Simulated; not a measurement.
# Nb4N4, PBE: a self-consistent calculation at fixed positions

Program: an electronic-structure code (development build), plane waves with its own PAW datasets. The cell is strained, with displaced atoms. It was generated, and needn't be a real material.

## Input

Lengths are in Å, energies in eV and positions fractional. Keys for the starting density, mixing and convergence are left out.

```yaml
crystal:
  lattice:
    - [-2.200806, 0.010303, 2.204247]
    - [2.21012, -4.41199, 2.192954]
    - [2.173761, 4.396237, 2.197809]
  atoms:
    - { symbol: Nb, position: [0.999892, 0.238477, 0.749274] }
    - { symbol: Nb, position: [0.011445, 0.767144, 0.251849] }
    - { symbol: Nb, position: [0.510642, 0.268795, 0.284485] }
    - { symbol: Nb, position: [0.504609, 0.746338, 0.754776] }
    - { symbol: "N", position: [0.037449, 0.966119, 0.988126] }
    - { symbol: "N", position: [0.016387, 0.480669, 0.4912] }
    - { symbol: "N", position: [0.526779, 0.98578, 0.510673] }
    - { symbol: "N", position: [0.530554, 0.475042, 0.016501] }
kpoints:
  mp_grid: { grid: [6, 4, 4], shift: [0.0, 0.0, 0.5] }
magnetization:
  spin_polarized: false
scf:
  occupations: { method: fermi_dirac }
  lower_state_search: "off"
hamiltonian:
  pseudopotentials: { kind: paw }
  xc: pbe
basis:
  ecutwfc: 420
```

## Result

- Free energy: -19752.2378 eV per cell, -2469.0297 eV per atom (its zero depends on the PAW datasets)
- Energy extrapolated to zero smearing: -19752.1726 eV per cell
- Valence electrons: 72
- k-points at the start of the run: 48
- Spin: not polarised

Electrons near each atom are the smooth valence density's integral over a sphere (radii in Å: Nb 1.40, N 1.02). The spheres may overlap, only waves up to 11 Å⁻¹ are summed, and the values aren't ionic charges.

| Atom | Electrons |
|---|---|
| Nb 1 | 11.77 |
| Nb 2 | 11.81 |
| Nb 3 | 11.94 |
| Nb 4 | 11.85 |
| N 5 | 5.12 |
| N 6 | 5.16 |
| N 7 | 5.14 |
| N 8 | 5.05 |

Long-wave Fourier components of the smooth valence density, as its integral over the cell times exp(-iG·r), in electrons:

| h k l | d, Å | Re | Im |
|---|---|---|---|
| 0 1 0 | 5.085 | 0.36 | 0.13 |
| 0 0 1 | 5.060 | -2.06 | 0.16 |
| 0 1 -1 | 4.404 | 0.17 | 0.84 |
| 1 0 0 | 3.115 | 0.00 | 0.26 |
| 0 1 1 | 3.102 | 0.13 | 3.47 |
| 0 2 -1 | 2.659 | -2.92 | 1.05 |
| 1 -1 0 | 2.659 | 0.97 | -0.94 |
| 1 0 1 | 2.659 | 0.81 | -0.38 |
| 1 1 0 | 2.653 | 2.60 | -0.18 |
| 0 1 -2 | 2.649 | -2.11 | -0.53 |
| 1 0 -1 | 2.647 | 1.11 | -0.44 |
| 1 -1 1 | 2.551 | -11.1 | -2.27 |
| 0 2 0 | 2.542 | -10.6 | 4.88 |
| 1 1 -1 | 2.535 | -10.3 | 0.01 |

This state isn't known to be the ground state.
